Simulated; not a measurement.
# Ge2Ni2Cr2Cu5Gd, a composed functional: a self-consistent calculation at fixed positions

Program: an electronic-structure code (development build), plane waves with its own PAW datasets. The cell is a stack of two films. It was generated, and needn't be a real material.

## Input

Lengths are in Å, energies in eV and positions fractional. Keys for the starting density, mixing and convergence are left out.

```yaml
crystal:
  lattice:
    - [4.208113, 0.0075, -0.01357]
    - [0.009274, 5.243272, 0.004926]
    - [-0.027531, 0.008082, 8.558862]
  atoms:
    - { symbol: Ge, position: [0.332567, 0.749185, 0.065629] }
    - { symbol: Ge, position: [0.871797, 0.219965, 0.215952] }
    - { symbol: Ni, position: [0.325727, 0.204891, 0.070773] }
    - { symbol: Ni, position: [0.83152, 0.729765, 0.193715] }
    - { symbol: Cr, position: [0.358601, 0.997608, 0.348371] }
    - { symbol: Cr, position: [0.360892, 0.48724, 0.356803] }
    - { symbol: Cu, position: [0.282623, 0.225776, 0.555285] }
    - { symbol: Cu, position: [0.267068, 0.912732, 0.824954] }
    - { symbol: Cu, position: [0.265355, 0.456955, 0.827204] }
    - { symbol: Cu, position: [0.781907, 0.701596, 0.918171] }
    - { symbol: Cu, position: [0.763099, 0.191808, 0.744868] }
    - { symbol: Gd, position: [0.758669, 0.708923, 0.586979] }
kpoints:
  mp_grid: { grid: [4, 4, 2], shift: [0.5, 0.0, 0.0] }
magnetization:
  spin_polarized: false
scf:
  occupations: { method: fermi_dirac }
  lower_state_search: standard
hamiltonian:
  pseudopotentials: { kind: paw }
  xc: { exchange: r2scan, correlation: pbesol }
basis:
  ecutwfc: 500
```

## Result

- Free energy: -69612.4391 eV per cell, -5801.0366 eV per atom (its zero depends on the PAW datasets)
- Energy extrapolated to zero smearing: -69612.1996 eV per cell
- Valence electrons: 205
- k-points at the start of the run: 16
- Spin: not polarised

Electrons near each atom are the smooth valence density's integral over a sphere (radii in Å: Ge 1.40, Ni 1.38, Cr 1.40, Cu 1.40, Gd 1.40). The spheres may overlap, only waves up to 11 Å⁻¹ are summed, and the values aren't ionic charges.

| Atom | Electrons |
|---|---|
| Ge 1 | 13.46 |
| Ge 2 | 13.06 |
| Ni 3 | 17.71 |
| Ni 4 | 17.76 |
| Cr 5 | 13.46 |
| Cr 6 | 13.33 |
| Cu 7 | 18.88 |
| Cu 8 | 18.81 |
| Cu 9 | 18.67 |
| Cu 10 | 18.79 |
| Cu 11 | 18.48 |
| Gd 12 | 15.83 |

Long-wave Fourier components of the smooth valence density, as its integral over the cell times exp(-iG·r), in electrons:

| h k l | d, Å | Re | Im |
|---|---|---|---|
| 0 0 1 | 8.559 | 21.5 | 11.6 |
| 0 1 0 | 5.243 | 2.74 | 1.75 |
| 0 1 1 | 4.475 | 3.00 | 19.4 |
| 0 1 -1 | 4.467 | -4.60 | 22.4 |
| 0 0 2 | 4.279 | -19.1 | 4.06 |
| 1 0 0 | 4.208 | -12.9 | -22.4 |
| 1 0 -1 | 3.786 | 4.35 | -2.98 |
| 1 0 1 | 3.767 | 5.58 | -0.97 |
| 0 1 2 | 3.318 | -19.3 | 1.92 |
| 0 1 -2 | 3.312 | 8.11 | 17.3 |
| 1 1 0 | 3.288 | -33.0 | 0.15 |
| 1 -1 0 | 3.276 | 28.4 | -12.8 |
| 1 1 -1 | 3.073 | 8.79 | -8.33 |
| 1 -1 -1 | 3.066 | -4.47 | 3.46 |

This state isn't known to be the ground state.
